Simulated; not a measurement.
# Pd3Tl3Ce3, r2SCAN: a self-consistent calculation at fixed positions

Program: an electronic-structure code (development build), plane waves with its own PAW datasets. The cell is strained, with displaced atoms. It was generated, and needn't be a real material.

## Input

Lengths are in Å, energies in eV and positions fractional. Keys for the starting density, mixing and convergence are left out.

```yaml
crystal:
  lattice:
    - [7.938888, 0.034896, -0.035499]
    - [-3.939223, 6.832158, -0.019218]
    - [-0.017944, -0.021577, 3.993967]
  atoms:
    - { symbol: Pd, position: [0.007811, 0.034964, 0.481063] }
    - { symbol: Tl, position: [0.256438, 0.00711, 0.016028] }
    - { symbol: Tl, position: [0.764076, 0.767789, 0.955764] }
    - { symbol: Tl, position: [0.000624, 0.230461, 0.004515] }
    - { symbol: Pd, position: [0.355918, 0.705192, 0.013685] }
    - { symbol: Pd, position: [0.71753, 0.320577, 0.033183] }
    - { symbol: Ce, position: [0.576083, 0.006379, 0.527479] }
    - { symbol: Ce, position: [0.416053, 0.406324, 0.553898] }
    - { symbol: Ce, position: [0.023896, 0.621553, 0.525968] }
kpoints:
  mp_grid: { grid: [3, 3, 5], shift: [0.5, 0.0, 0.5] }
magnetization:
  spin_polarized: false
scf:
  occupations: { method: fermi_dirac }
  lower_state_search: standard
hamiltonian:
  pseudopotentials: { kind: paw }
  xc: r2scan
basis:
  ecutwfc: 500
```

## Result

- Free energy: -75106.3909 eV per cell, -8345.1545 eV per atom (its zero depends on the PAW datasets)
- Energy extrapolated to zero smearing: -75106.0570 eV per cell
- Valence electrons: 129
- k-points at the start of the run: 23
- Spin: not polarised

Electrons near each atom are the smooth valence density's integral over a sphere (radii in Å: Pd 1.40, Tl 1.40, Ce 1.40). The spheres may overlap, only waves up to 11 Å⁻¹ are summed, and the values aren't ionic charges.

| Atom | Electrons |
|---|---|
| Pd 1 | 17.53 |
| Tl 2 | 11.49 |
| Tl 3 | 11.42 |
| Tl 4 | 11.57 |
| Pd 5 | 17.34 |
| Pd 6 | 17.34 |
| Ce 7 | 9.34 |
| Ce 8 | 9.23 |
| Ce 9 | 9.25 |

Long-wave Fourier components of the smooth valence density, as its integral over the cell times exp(-iG·r), in electrons:

| h k l | d, Å | Re | Im |
|---|---|---|---|
| 1 0 0 | 6.895 | 7.43 | 0.41 |
| 0 1 0 | 6.849 | 13.1 | -2.20 |
| 1 -1 0 | 6.843 | -0.77 | 4.35 |
| 0 0 1 | 3.994 | 20.7 | 0.01 |
| 1 1 0 | 3.973 | 24.6 | -13.8 |
| 2 -1 0 | 3.969 | 23.4 | -1.28 |
| 1 -2 0 | 3.943 | 21.3 | 1.06 |
| 1 0 -1 | 3.476 | -10.4 | 5.44 |
| 0 1 -1 | 3.466 | -5.34 | 4.34 |
| 1 -1 -1 | 3.453 | -16.5 | -1.74 |
| 2 0 0 | 3.447 | 1.34 | 6.75 |
| 1 -1 1 | 3.446 | -18.2 | 5.59 |
| 1 0 1 | 3.436 | -11.8 | 1.62 |
| 0 1 1 | 3.434 | -12.7 | 0.56 |

This state isn't known to be the ground state.
